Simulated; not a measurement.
# SiCaO4Li2, r2SCAN: a self-consistent calculation at fixed positions

Program: an electronic-structure code (development build), plane waves with its own PAW datasets. The cell matches entry 1529968 of the Crystallography Open Database, at 1.022 times its volume per atom.

## Input

Lengths are in Å, energies in eV and positions fractional. Keys for the starting density, mixing and convergence are left out.

```yaml
crystal:
  lattice:
    - [-2.541908, 2.541908, 3.266657]
    - [2.541908, -2.541908, 3.266657]
    - [2.541908, 2.541908, -3.266657]
  atoms:
    - { symbol: Si, position: [0.0, 0.0, 0.0] }
    - { symbol: Ca, position: [0.5, 0.5, 0.0] }
    - { symbol: O, position: [0.331, 0.331, 0.378] }
    - { symbol: O, position: [0.669, 0.047, 0.0] }
    - { symbol: O, position: [0.953, 0.953, 0.622] }
    - { symbol: O, position: [0.047, 0.669, 0.0] }
    - { symbol: Li, position: [0.75, 0.25, 0.5] }
    - { symbol: Li, position: [0.25, 0.75, 0.5] }
kpoints:
  mp_grid: { grid: [5, 5, 5], shift: [0.0, 0.0, 0.0] }
magnetization:
  spin_polarized: false
scf:
  occupations: { method: gaussian, width: 0.0475 }
  lower_state_search: "off"
hamiltonian:
  pseudopotentials: { kind: paw }
  xc: r2scan
basis:
  ecutwfc: 500
```

## Result

- Free energy: -5158.1884 eV per cell, -644.7735 eV per atom (its zero depends on the PAW datasets)
- Energy extrapolated to zero smearing: -5158.1884 eV per cell
- Valence electrons: 44
- k-points at the start of the run: 18
- Spin: not polarised

Electrons near each atom are the smooth valence density's integral over a sphere (radii in Å: Si 1.40, Ca 1.40, O 0.95, Li 1.40). The spheres may overlap, only waves up to 11 Å⁻¹ are summed, and the values aren't ionic charges.

| Atom | Electrons |
|---|---|
| Si 1 | 7.07 |
| Ca 2 | 8.46 |
| O 3 | 5.87 |
| O 4 | 5.87 |
| O 5 | 5.87 |
| O 6 | 5.87 |
| Li 7 | 3.64 |
| Li 8 | 3.64 |

Long-wave Fourier components of the smooth valence density, as its integral over the cell times exp(-iG·r), in electrons:

| h k l | d, Å | Re | Im |
|---|---|---|---|
| 0 1 0 | 4.012 | -0.20 | 0.00 |
| 0 1 -1 | 4.012 | -0.20 | 0.00 |
| 1 0 0 | 4.012 | -0.20 | 0.00 |
| 1 0 -1 | 4.012 | -0.20 | 0.00 |
| 0 0 1 | 3.595 | 6.55 | 0.00 |
| 1 -1 0 | 3.595 | 6.55 | 0.00 |
| 1 1 -1 | 3.267 | -0.95 | 0.00 |
| 1 -1 1 | 2.542 | -2.91 | 0.00 |
| 1 -1 -1 | 2.542 | -2.91 | 0.00 |
| 0 2 -1 | 2.418 | 7.92 | -13.1 |
| 1 1 0 | 2.418 | 7.92 | 13.1 |
| 1 1 -2 | 2.418 | 7.92 | 13.1 |
| 2 0 -1 | 2.418 | 7.92 | -13.1 |
| 0 1 -2 | 2.147 | -6.11 | 6.80 |

This state isn't known to be the ground state.
